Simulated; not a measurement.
# Al2ISe4, a composed functional: a self-consistent calculation at fixed positions

Program: an electronic-structure code (development build), plane waves with its own PAW datasets. The cell is a known structure type with other elements put in, at an estimated volume. It was generated, and needn't be a real material.

## Input

Lengths are in Å, energies in eV and positions fractional. Keys for the starting density, mixing and convergence are left out.

```yaml
crystal:
  lattice:
    - [0.0, 5.953108, 0.0]
    - [5.953108, 0.0, 0.0]
    - [2.976554, 2.976554, -5.600594]
  atoms:
    - { symbol: Al, position: [0.75, 0.25, 0.5] }
    - { symbol: I, position: [0.0, 0.0, 0.0] }
    - { symbol: Se, position: [0.403, 0.413, 0.724] }
    - { symbol: Se, position: [0.587, 0.127, 0.276] }
    - { symbol: Se, position: [0.873, 0.863, 0.724] }
    - { symbol: Se, position: [0.137, 0.597, 0.276] }
    - { symbol: Al, position: [0.5, 0.5, 0.0] }
kpoints:
  mp_grid: { grid: [2, 2, 2], shift: [0, 0, 0] }
magnetization:
  spin_polarized: false
scf:
  occupations: { method: fermi_dirac }
hamiltonian:
  pseudopotentials: { kind: paw }
  xc:
    exchange: pbe
    correlation: pbe
    exx: { coeff: 0.326, omega: 0.121 }
basis:
  ecutwfc: 420
```

## Result

The hybrid ran on the mesh above. Its free energy and density were then corrected to a 4×4×3 mesh, by adding the change that a PBE run showed between the two meshes.

- Free energy: -30479.4847 eV per cell, -4354.2121 eV per atom (its zero depends on the PAW datasets)
- Valence electrons: 87
- k-points at the start of the run: 4
- Spin: not polarised

Electrons near each atom are the smooth valence density's integral over a sphere (radii in Å: Al 1.40, I 1.40, Se 1.40). The spheres may overlap, only waves up to 11 Å⁻¹ are summed, and the values aren't ionic charges.

| Atom | Electrons |
|---|---|
| Al 1 | 2.01 |
| I 2 | 15.03 |
| Se 3 | 15.02 |
| Se 4 | 15.02 |
| Se 5 | 15.02 |
| Se 6 | 15.02 |
| Al 7 | 2.04 |

Long-wave Fourier components of the smooth valence density, as its integral over the cell times exp(-iG·r), in electrons:

| h k l | d, Å | Re | Im |
|---|---|---|---|
| 0 0 1 | 5.601 | 4.97 | 0.00 |
| 0 1 0 | 5.257 | 7.76 | -0.25 |
| 0 1 1 | 5.257 | 7.75 | 0.25 |
| 1 0 0 | 5.257 | 7.76 | 0.25 |
| 1 0 1 | 5.257 | 7.75 | -0.25 |
| 1 1 1 | 4.210 | 13.4 | 0.00 |
| 1 -1 0 | 4.210 | 13.4 | 0.00 |
| 1 1 0 | 3.365 | 12.2 | 45.2 |
| 1 1 2 | 3.365 | 12.2 | -45.2 |
| 1 -1 1 | 3.365 | 12.2 | 45.2 |
| 1 -1 -1 | 3.365 | 12.2 | -45.2 |
| 0 1 2 | 3.163 | 14.8 | -1.10 |
| 0 1 -1 | 3.163 | 14.8 | 1.10 |
| 1 0 2 | 3.163 | 14.8 | 1.10 |

This state isn't known to be the ground state.
